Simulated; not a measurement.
# CrSmO3, PBE: a self-consistent calculation at fixed positions

Program: an electronic-structure code (development build), plane waves with its own PAW datasets. The cell is disordered. It was generated, and needn't be a real material.

## Input

Lengths are in Å, energies in eV and positions fractional. Keys for the starting density, mixing and convergence are left out.

```yaml
crystal:
  lattice:
    - [3.704638, 0.022939, -0.037033]
    - [0.333416, 4.338738, -0.541298]
    - [0.494738, 0.432362, 3.76114]
  atoms:
    - { symbol: Cr, position: [0.089121, 0.188979, 0.855626] }
    - { symbol: Sm, position: [0.600175, 0.494636, 0.398022] }
    - { symbol: O, position: [0.03625, 0.763161, 0.663751] }
    - { symbol: O, position: [0.124184, 0.701754, 0.061672] }
    - { symbol: O, position: [0.939874, 0.976976, 0.332133] }
kpoints:
  mp_grid: { grid: [5, 4, 5], shift: [0.0, 0.5, 0.0] }
magnetization:
  spin_polarized: false
scf:
  occupations: { method: fermi_dirac }
  lower_state_search: "off"
hamiltonian:
  pseudopotentials: { kind: paw }
  xc: pbe
basis:
  ecutwfc: 420
```

## Result

- Free energy: -13312.4168 eV per cell, -2662.4834 eV per atom (its zero depends on the PAW datasets)
- Energy extrapolated to zero smearing: -13312.1005 eV per cell
- Valence electrons: 48
- k-points at the start of the run: 50
- Spin: not polarised

Electrons near each atom are the smooth valence density's integral over a sphere (radii in Å: Cr 1.40, Sm 1.40, O 0.95). The spheres may overlap, only waves up to 11 Å⁻¹ are summed, and the values aren't ionic charges.

| Atom | Electrons |
|---|---|
| Cr 1 | 13.41 |
| Sm 2 | 13.90 |
| O 3 | 5.69 |
| O 4 | 5.67 |
| O 5 | 5.66 |

Long-wave Fourier components of the smooth valence density, as the integral over the cell of the density times exp(-iG·r), in electrons:

| h k l | d, Å | Re | Im |
|---|---|---|---|
| 0 1 0 | 4.370 | -3.39 | -0.28 |
| 0 0 1 | 3.790 | -2.29 | 0.20 |
| 1 0 0 | 3.665 | 13.1 | -2.10 |
| 1 1 0 | 2.932 | 12.5 | -3.83 |
| 0 1 -1 | 2.877 | 0.34 | -8.55 |
| 0 1 1 | 2.849 | 10.2 | 1.02 |
| 1 0 1 | 2.810 | 16.3 | -0.89 |
| 1 -1 0 | 2.699 | 12.8 | -4.52 |
| 1 0 -1 | 2.489 | 0.85 | -16.5 |
| 1 1 1 | 2.427 | -2.23 | -8.44 |
| 1 -1 1 | 2.304 | -7.19 | 5.52 |
| 1 1 -1 | 2.224 | -8.84 | 4.75 |
| 0 2 0 | 2.185 | -2.21 | -5.10 |
| 1 -1 -1 | 2.106 | -1.47 | 5.21 |

This state isn't known to be the ground state. Spin polarisation was switched off, and a magnetic state may lie much lower.
